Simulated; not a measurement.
# Fe2, PBE: a self-consistent calculation at fixed positions

Program: an electronic-structure code (development build), plane waves with its own PAW datasets. The cell is a known structure type with other elements put in, at an estimated volume. It was generated, and needn't be a real material.

## Input

Lengths are in Å, energies in eV and positions fractional. Keys for the starting density, mixing and convergence are left out.

```yaml
crystal:
  lattice:
    - [2.84383627, 0.0, 0.0]
    - [0.0, 2.84383627, 0.0]
    - [0.0, 0.0, 2.84383627]
  atoms:
    - { symbol: Fe, position: [0.0, 0.0, 0.0], spin: 2.82, spin_axis: [0.49637, 0.52406, 0.69208] }
    - { symbol: Fe, position: [0.5, 0.5, 0.5], spin: 2.82, spin_axis: [0.49466, 0.82921, -0.26022] }
kpoints:
  mp_grid: { grid: [6, 6, 6], shift: [0.5, 0.5, 0.5] }
magnetization:
  noncollinear: true
  spin_orbit: false
scf:
  occupations: { method: fermi_dirac }
hamiltonian:
  pseudopotentials: { kind: paw }
  xc: pbe
basis:
  ecutwfc: 420
```

## Result

The moments were held by a constraint that the input above leaves out: spin_locking {"lock_directions": true}.

- Free energy: -8960.8489 eV per cell, -4480.4245 eV per atom (its zero depends on the PAW datasets)
- Energy extrapolated to zero smearing: -8960.8060 eV per cell
- Valence electrons: 32
- k-points at the start of the run: 10
- Spin: spinor wavefunctions
- Total spin moment of the cell: about (2.2, 3.0, 1.0) μB

Electrons near each atom are the smooth valence density's integral over a sphere (radii in Å: Fe 1.40). The spheres may overlap, only waves up to 11 Å⁻¹ are summed, and the values aren't ionic charges. The spin moments are the program's own, under a smooth weight round each atom that overlaps its neighbours', so an atom can show some of a neighbour's spin and they needn't add up to the total.

| Atom | Electrons | Spin moment (x, y, z), μB |
|---|---|---|
| Fe 1 | 15.97 | 1.10, 1.18, 1.49 |
| Fe 2 | 15.97 | 1.10, 1.82, -0.53 |

Long-wave Fourier components of the smooth valence density, as its integral over the cell times exp(-iG·r), in electrons:

| h k l | d, Å | Re | Im |
|---|---|---|---|
| 0 1 1 | 2.011 | 16.8 | 0.00 |
| 0 1 -1 | 2.011 | 16.8 | 0.00 |
| 1 0 1 | 2.011 | 16.8 | 0.00 |
| 1 0 -1 | 2.011 | 16.8 | 0.00 |
| 1 1 0 | 2.011 | 16.8 | 0.00 |
| 1 -1 0 | 2.011 | 16.8 | 0.00 |
| 0 0 2 | 1.422 | 10.9 | 0.00 |
| 0 2 0 | 1.422 | 10.9 | 0.00 |
| 2 0 0 | 1.422 | 10.9 | 0.00 |
| 1 1 2 | 1.161 | 7.39 | 0.00 |
| 1 1 -2 | 1.161 | 7.39 | 0.00 |
| 1 -1 2 | 1.161 | 7.39 | 0.00 |
| 1 -1 -2 | 1.161 | 7.39 | 0.00 |
| 1 2 1 | 1.161 | 7.39 | 0.00 |
